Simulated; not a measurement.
# Ag6B2O6, r2SCAN: a self-consistent calculation at fixed positions

Program: an electronic-structure code (development build), plane waves with its own PAW datasets. The cell is a slab in vacuum. It was generated, and needn't be a real material.

## Input

Lengths are in Å, energies in eV and positions fractional. Keys for the starting density, mixing and convergence are left out.

```yaml
crystal:
  lattice:
    - [9.909637, 0.0, 0.0]
    - [0.004323, 5.835324, 0.0]
    - [0.0, 0.0, 12.374923]
  atoms:
    - { symbol: Ag, position: [0.100678, 0.413, 0.010816] }
    - { symbol: Ag, position: [0.595457, 0.973331, 0.160233] }
    - { symbol: Ag, position: [0.594009, 0.417262, 0.018288] }
    - { symbol: Ag, position: [0.092106, 0.979243, 0.151368] }
    - { symbol: Ag, position: [0.836698, 0.712597, 0.091492] }
    - { symbol: Ag, position: [0.328843, 0.241506, 0.225542] }
    - { symbol: B, position: [0.342516, 0.687573, 0.092251] }
    - { symbol: B, position: [0.839511, 0.276437, 0.216918] }
    - { symbol: O, position: [0.279091, 0.894729, 0.068268] }
    - { symbol: O, position: [0.77169, 0.433507, 0.204699] }
    - { symbol: O, position: [0.26813, 0.510117, 0.108469] }
    - { symbol: O, position: [0.767883, 0.045863, 0.24337] }
    - { symbol: O, position: [0.479135, 0.687665, 0.08458] }
    - { symbol: O, position: [0.972068, 0.248874, 0.233262] }
kpoints:
  mp_grid: { grid: [2, 3, 1], shift: [0.0, 0.5, 0.0] }
magnetization:
  spin_polarized: false
scf:
  occupations: { method: cold, width: 0.0117 }
  lower_state_search: "off"
hamiltonian:
  pseudopotentials: { kind: paw }
  xc: r2scan
basis:
  ecutwfc: 500
```

## Result

- Free energy: -49337.4645 eV per cell, -3524.1046 eV per atom (its zero depends on the PAW datasets)
- Energy extrapolated to zero smearing: -49337.4645 eV per cell
- Valence electrons: 156
- k-points at the start of the run: 4
- Spin: not polarised

Electrons near each atom are the smooth valence density's integral over a sphere (radii in Å: Ag 1.40, B 1.15, O 0.95). The spheres may overlap, only waves up to 11 Å⁻¹ are summed, and the values aren't ionic charges.

| Atom | Electrons |
|---|---|
| Ag 1 | 17.83 |
| Ag 2 | 18.00 |
| Ag 3 | 17.86 |
| Ag 4 | 17.91 |
| Ag 5 | 17.83 |
| Ag 6 | 17.80 |
| B 7 | 5.75 |
| B 8 | 6.13 |
| O 9 | 5.76 |
| O 10 | 6.03 |
| O 11 | 5.94 |
| O 12 | 5.62 |
| O 13 | 5.86 |
| O 14 | 5.79 |

Long-wave Fourier components of the smooth valence density, as its integral over the cell times exp(-iG·r), in electrons:

| h k l | d, Å | Re | Im |
|---|---|---|---|
| 0 0 1 | 12.375 | 96.2 | -93.6 |
| 1 0 0 | 9.910 | 0.26 | -0.30 |
| 1 0 1 | 7.735 | 1.09 | -0.37 |
| 1 0 -1 | 7.735 | -0.76 | -0.88 |
| 0 0 2 | 6.188 | 1.76 | -81.2 |
| 0 1 0 | 5.835 | -2.92 | -13.1 |
| 0 1 1 | 5.278 | -28.2 | -15.1 |
| 0 1 -1 | 5.278 | -5.98 | 24.6 |
| 1 0 2 | 5.248 | 1.78 | -0.61 |
| 1 0 -2 | 5.248 | -1.14 | -1.51 |
| 1 1 0 | 5.030 | -15.6 | 0.05 |
| 1 -1 0 | 5.027 | 16.6 | -2.81 |
| 2 0 0 | 4.955 | -5.42 | -19.3 |
| 1 1 1 | 4.660 | -4.97 | 10.1 |

This state isn't known to be the ground state.
